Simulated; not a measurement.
# Cu8Cl8O4, PBE +U: a self-consistent calculation at fixed positions

Program: an electronic-structure code (development build), plane waves with its own PAW datasets. The cell matches entry 1548340 of the Crystallography Open Database, at 0.993 times its volume per atom.

## Input

Lengths are in Å, energies in eV and positions fractional. Keys for the starting density, mixing and convergence are left out.

```yaml
crystal:
  lattice:
    - [0.0, 9.57671484, 9.66640706]
    - [3.71524337, 0.0, 4.83320353]
    - [3.71524337, 4.78835742, 0.0]
  atoms:
    - { symbol: Cu, position: [0.25, 0.5, 0.5], spin: 1.0 }
    - { symbol: Cu, position: [0.75, 0.5, 0.5], spin: 1.0 }
    - { symbol: Cu, position: [0.25, 0.5, 0.0], spin: 1.0 }
    - { symbol: Cu, position: [0.75, 0.5, 0.0], spin: 1.0 }
    - { symbol: Cu, position: [0.0, 0.5, 0.5], spin: -1.0 }
    - { symbol: Cu, position: [0.5, 0.5, 0.5], spin: -1.0 }
    - { symbol: Cu, position: [0.25, 0.0, 0.5], spin: -1.0 }
    - { symbol: Cu, position: [0.75, 0.0, 0.5], spin: -1.0 }
    - { symbol: Cl, position: [0.16206, 0.32412, 0.92588] }
    - { symbol: Cl, position: [0.66206, 0.32412, 0.92588] }
    - { symbol: Cl, position: [0.46294, 0.92588, 0.32412] }
    - { symbol: Cl, position: [0.96294, 0.92588, 0.32412] }
    - { symbol: Cl, position: [0.33794, 0.67588, 0.07412] }
    - { symbol: Cl, position: [0.83794, 0.67588, 0.07412] }
    - { symbol: Cl, position: [0.03706, 0.07412, 0.67588] }
    - { symbol: Cl, position: [0.53706, 0.07412, 0.67588] }
    - { symbol: O, position: [0.3125, 0.625, 0.625] }
    - { symbol: O, position: [0.8125, 0.625, 0.625] }
    - { symbol: O, position: [0.1875, 0.375, 0.375] }
    - { symbol: O, position: [0.6875, 0.375, 0.375] }
kpoints:
  mp_grid: { grid: [2, 4, 4], shift: [0.0, 0.0, 0.0] }
magnetization:
  spin_polarized: true
scf:
  occupations: { method: methfessel_paxton, width: 0.0465 }
hamiltonian:
  pseudopotentials: { kind: paw }
  xc: pbe
  hubbard:
    projectors: atomic
    sites: [{ species: Cu, l: d, u: 6.28, j: 0.86 }]
basis:
  ecutwfc: 420
```

## Result

- Free energy: -63900.9646 eV per cell, -3195.0482 eV per atom (its zero depends on the PAW datasets)
- Energy extrapolated to zero smearing: -63900.9646 eV per cell
- Valence electrons: 232
- k-points at the start of the run: 20
- Spin: collinear

Electrons near each atom are the smooth valence density's integral over a sphere (radii in Å: Cu 1.40, Cl 1.28, O 0.95). The spheres may overlap, only waves up to 11 Å⁻¹ are summed, and the values aren't ionic charges. The spin moments are the program's own, from other spheres that don't overlap.

| Atom | Electrons | Spin moment, μB |
|---|---|---|
| Cu 1 | 18.83 | 0.46 |
| Cu 2 | 18.83 | 0.46 |
| Cu 3 | 18.83 | 0.46 |
| Cu 4 | 18.83 | 0.46 |
| Cu 5 | 18.83 | -0.46 |
| Cu 6 | 18.83 | -0.46 |
| Cu 7 | 18.83 | -0.46 |
| Cu 8 | 18.83 | -0.46 |
| Cl 9 | 6.23 | 0.16 |
| Cl 10 | 6.23 | 0.16 |
| Cl 11 | 6.23 | -0.16 |
| Cl 12 | 6.23 | -0.16 |
| Cl 13 | 6.23 | 0.16 |
| Cl 14 | 6.23 | 0.16 |
| Cl 15 | 6.23 | -0.16 |
| Cl 16 | 6.23 | -0.16 |
| O 17 | 5.67 | 0.00 |
| O 18 | 5.67 | 0.00 |
| O 19 | 5.67 | 0.00 |
| O 20 | 5.67 | 0.00 |

Long-wave Fourier components of the smooth valence density, as the integral over the cell of the density times exp(-iG·r), in electrons:

| h k l | d, Å | Re | Im |
|---|---|---|---|
| 0 0 1 | 5.018 | -73.3 | 0.00 |
| 0 1 0 | 5.018 | -73.3 | 0.00 |
| 2 0 0 | 5.018 | -73.3 | 0.00 |
| 2 1 1 | 5.018 | 73.3 | 0.00 |
| 4 1 1 | 3.402 | 7.34 | 0.00 |
| 0 1 -1 | 3.402 | -7.34 | 0.00 |
| 2 0 -1 | 2.946 | -4.38 | 0.00 |
| 2 2 1 | 2.946 | 4.38 | 0.00 |
| 2 1 2 | 2.935 | -44.4 | 0.00 |
| 2 -1 0 | 2.935 | 44.4 | 0.00 |
| 2 1 -1 | 2.825 | 29.6 | 0.00 |
| 2 2 0 | 2.825 | -29.6 | 0.00 |
| 4 1 0 | 2.825 | -29.6 | 0.00 |
| 4 2 1 | 2.825 | -29.6 | 0.00 |

This state isn't known to be the ground state.
